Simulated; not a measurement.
# NiCl2, r2SCAN: a self-consistent calculation at fixed positions

Program: an electronic-structure code (development build), plane waves with its own PAW datasets. The cell matches entry 5910127 of the Crystallography Open Database, at 0.986 times its volume per atom.

## Input

Lengths are in Å, energies in eV and positions fractional. Keys for the starting density, mixing and convergence are left out.

```yaml
crystal:
  lattice:
    - [6.10194204, 0.0, 0.0]
    - [5.08243992, 3.37676296, 0.0]
    - [5.0965351, 1.53873459, 2.98182895]
  atoms:
    - { symbol: Ni, position: [0.0, 0.0, 0.0] }
    - { symbol: Cl, position: [0.25, 0.25, 0.25] }
    - { symbol: Cl, position: [0.75, 0.75, 0.75] }
kpoints:
  mp_grid: { grid: [6, 6, 6], shift: [0.5, 0.5, 0.5] }
magnetization:
  spin_polarized: false
scf:
  occupations: { method: methfessel_paxton, width: 0.0205 }
  lower_state_search: "off"
hamiltonian:
  pseudopotentials: { kind: paw }
  xc: r2scan
basis:
  ecutwfc: 500
```

## Result

- Free energy: -8013.8299 eV per cell, -2671.2766 eV per atom (its zero depends on the PAW datasets)
- Energy extrapolated to zero smearing: -8013.8298 eV per cell
- Valence electrons: 32
- k-points at the start of the run: 63
- Spin: not polarised

Electrons near each atom are the smooth valence density's integral over a sphere (radii in Å: Ni 1.38, Cl 1.28). The spheres may overlap, only waves up to 11 Å⁻¹ are summed, and the values aren't ionic charges.

| Atom | Electrons |
|---|---|
| Ni 1 | 17.18 |
| Cl 2 | 6.17 |
| Cl 3 | 6.17 |

Long-wave Fourier components of the smooth valence density, as the integral over the cell of the density times exp(-iG·r), in electrons:

| h k l | d, Å | Re | Im |
|---|---|---|---|
| 1 1 1 | 5.755 | 16.3 | 0.00 |
| 1 0 0 | 3.001 | 13.5 | 0.00 |
| 0 1 0 | 3.001 | 13.5 | 0.00 |
| 0 0 1 | 2.982 | 13.4 | 0.00 |
| 2 2 2 | 2.878 | 6.75 | 0.00 |
| 0 1 1 | 2.874 | 6.73 | 0.00 |
| 1 0 1 | 2.874 | 6.73 | 0.00 |
| 1 1 0 | 2.855 | 6.77 | 0.00 |
| 2 1 1 | 2.489 | 17.3 | 0.00 |
| 1 2 1 | 2.489 | 17.3 | 0.00 |
| 1 1 2 | 2.480 | 17.2 | 0.00 |
| 2 1 2 | 2.286 | 11.5 | 0.00 |
| 1 2 2 | 2.286 | 11.5 | 0.00 |
| 2 2 1 | 2.274 | 11.5 | 0.00 |

This state isn't known to be the ground state. Spin polarisation was switched off, and a magnetic state may lie much lower.
